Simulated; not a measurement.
# TaSe2Pb, r2SCAN with spin-orbit coupling: a self-consistent calculation at fixed positions

Program: an electronic-structure code (development build), plane waves with its own PAW datasets. The cell is strained, with displaced atoms. It was generated, and needn't be a real material.

## Input

Lengths are in Å, energies in eV and positions fractional. Keys for the starting density, mixing and convergence are left out.

```yaml
crystal:
  lattice:
    - [3.386161, 0.091183, 0.016626]
    - [-1.614114, 2.985277, -0.007258]
    - [0.045191, 0.003312, 8.998848]
  atoms:
    - { symbol: Ta, position: [0.272547, 0.603277, 0.51235] }
    - { symbol: Se, position: [0.990792, 0.991646, 0.31913] }
    - { symbol: Se, position: [0.020463, 0.950646, 0.68601] }
    - { symbol: Pb, position: [0.91398, 0.942358, 0.010099] }
kpoints:
  mp_grid: { grid: [6, 6, 2], shift: [0.0, 0.0, 0.5] }
magnetization:
  noncollinear: true
  spin_orbit: true
scf:
  occupations: { method: fermi_dirac, width: 0.0143 }
hamiltonian:
  pseudopotentials: { kind: paw_fr }
  xc: r2scan
basis:
  ecutwfc: 500
```

## Result

- Free energy: -32759.8248 eV per cell, -8189.9562 eV per atom (its zero depends on the PAW datasets)
- Energy extrapolated to zero smearing: -32759.8241 eV per cell
- Valence electrons: 59
- k-points at the start of the run: 36
- Spin: spinor wavefunctions, with every site's spin moment under 0.01 μB

Electrons near each atom are the smooth valence density's integral over a sphere (radii in Å: Ta 1.40, Se 1.40, Pb 1.40). The spheres may overlap, only waves up to 11 Å⁻¹ are summed, and the values aren't ionic charges.

| Atom | Electrons |
|---|---|
| Ta 1 | 11.35 |
| Se 2 | 15.24 |
| Se 3 | 15.42 |
| Pb 4 | 12.01 |

Long-wave Fourier components of the smooth valence density, as the integral over the cell of the density times exp(-iG·r), in electrons:

| h k l | d, Å | Re | Im |
|---|---|---|---|
| 0 0 1 | 8.998 | -11.4 | 0.30 |
| 0 0 2 | 4.499 | 1.62 | -2.15 |
| 0 1 0 | 3.028 | 23.2 | 10.6 |
| 1 0 0 | 3.022 | 27.3 | -3.46 |
| 0 0 3 | 2.999 | 21.8 | -0.90 |
| 1 -1 0 | 2.889 | 24.2 | 2.25 |
| 1 0 1 | 2.873 | 0.91 | 9.70 |
| 0 1 1 | 2.870 | 0.56 | -3.81 |
| 0 1 -1 | 2.869 | 5.78 | -1.59 |
| 1 0 -1 | 2.857 | -4.13 | 10.3 |
| 1 -1 1 | 2.757 | 5.32 | -3.61 |
| 1 -1 -1 | 2.744 | -2.20 | -0.78 |
| 1 0 2 | 2.519 | -10.1 | -1.56 |
| 0 1 2 | 2.512 | -8.46 | 3.44 |

This state isn't known to be the ground state.
